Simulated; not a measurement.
# SnHgK2Se4, a composed functional: a self-consistent calculation at fixed positions

Program: an electronic-structure code (development build), plane waves with its own PAW datasets. The cell is strained, with displaced atoms. It was generated, and needn't be a real material.

## Input

Lengths are in Å, energies in eV and positions fractional. Keys for the starting density, mixing and convergence are left out.

```yaml
crystal:
  lattice:
    - [-3.985342, 3.914509, 3.431955]
    - [3.979148, -3.960683, 3.47837]
    - [4.057652, 4.032993, -3.48556]
  atoms:
    - { symbol: Sn, position: [0.483041, 0.525719, 0.037955] }
    - { symbol: Hg, position: [0.013268, 0.03254, 0.039031] }
    - { symbol: K, position: [0.5592, 0.990295, 0.51278] }
    - { symbol: K, position: [0.975875, 0.491763, 0.493601] }
    - { symbol: Se, position: [0.562163, 0.588766, 0.636811] }
    - { symbol: Se, position: [0.446956, 0.107009, 0.02115] }
    - { symbol: Se, position: [0.849003, 0.849686, 0.267928] }
    - { symbol: Se, position: [0.079776, 0.418817, 0.001252] }
kpoints:
  mp_grid: { grid: [4, 4, 3], shift: [0.0, 0.0, 0.5] }
magnetization:
  spin_polarized: false
scf:
  occupations: { method: fermi_dirac, width: 0.0915 }
  lower_state_search: "off"
hamiltonian:
  pseudopotentials: { kind: paw }
  xc:
    exchange: { pbe: { weight: 1.0, kappa: 0.978, mu: 0.2589 } }
    correlation: pbesol
basis:
  ecutwfc: 420
```

## Result

- Free energy: -45069.4775 eV per cell, -5633.6847 eV per atom (its zero depends on the PAW datasets)
- Energy extrapolated to zero smearing: -45069.4774 eV per cell
- Valence electrons: 116
- k-points at the start of the run: 26
- Spin: not polarised

Electrons near each atom are the smooth valence density's integral over a sphere (radii in Å: Sn 1.40, Hg 1.40, K 1.40, Se 1.40). The spheres may overlap, only waves up to 11 Å⁻¹ are summed, and the values aren't ionic charges.

| Atom | Electrons |
|---|---|
| Sn 1 | 12.78 |
| Hg 2 | 18.73 |
| K 3 | 7.88 |
| K 4 | 7.84 |
| Se 5 | 14.97 |
| Se 6 | 15.02 |
| Se 7 | 15.67 |
| Se 8 | 15.26 |

Long-wave Fourier components of the smooth valence density, as its integral over the cell times exp(-iG·r), in electrons:

| h k l | d, Å | Re | Im |
|---|---|---|---|
| 0 0 1 | 5.702 | 30.8 | -11.9 |
| 1 -1 0 | 5.600 | 27.4 | 9.86 |
| 0 1 -1 | 5.249 | 6.91 | -4.18 |
| 1 0 -1 | 5.243 | 5.95 | -3.68 |
| 0 1 0 | 5.235 | 0.41 | 1.65 |
| 1 0 0 | 5.180 | 0.11 | 6.45 |
| 1 -1 -1 | 4.018 | 14.5 | 9.22 |
| 1 -1 1 | 3.973 | 10.3 | -7.17 |
| 1 1 -1 | 3.455 | -12.6 | -1.07 |
| 1 0 -2 | 3.211 | -1.40 | -31.4 |
| 0 1 -2 | 3.201 | -4.05 | -28.8 |
| 0 1 1 | 3.191 | 12.0 | -34.3 |
| 1 -2 0 | 3.170 | 5.34 | -35.8 |
| 1 0 1 | 3.167 | 14.4 | -32.5 |

This state isn't known to be the ground state.
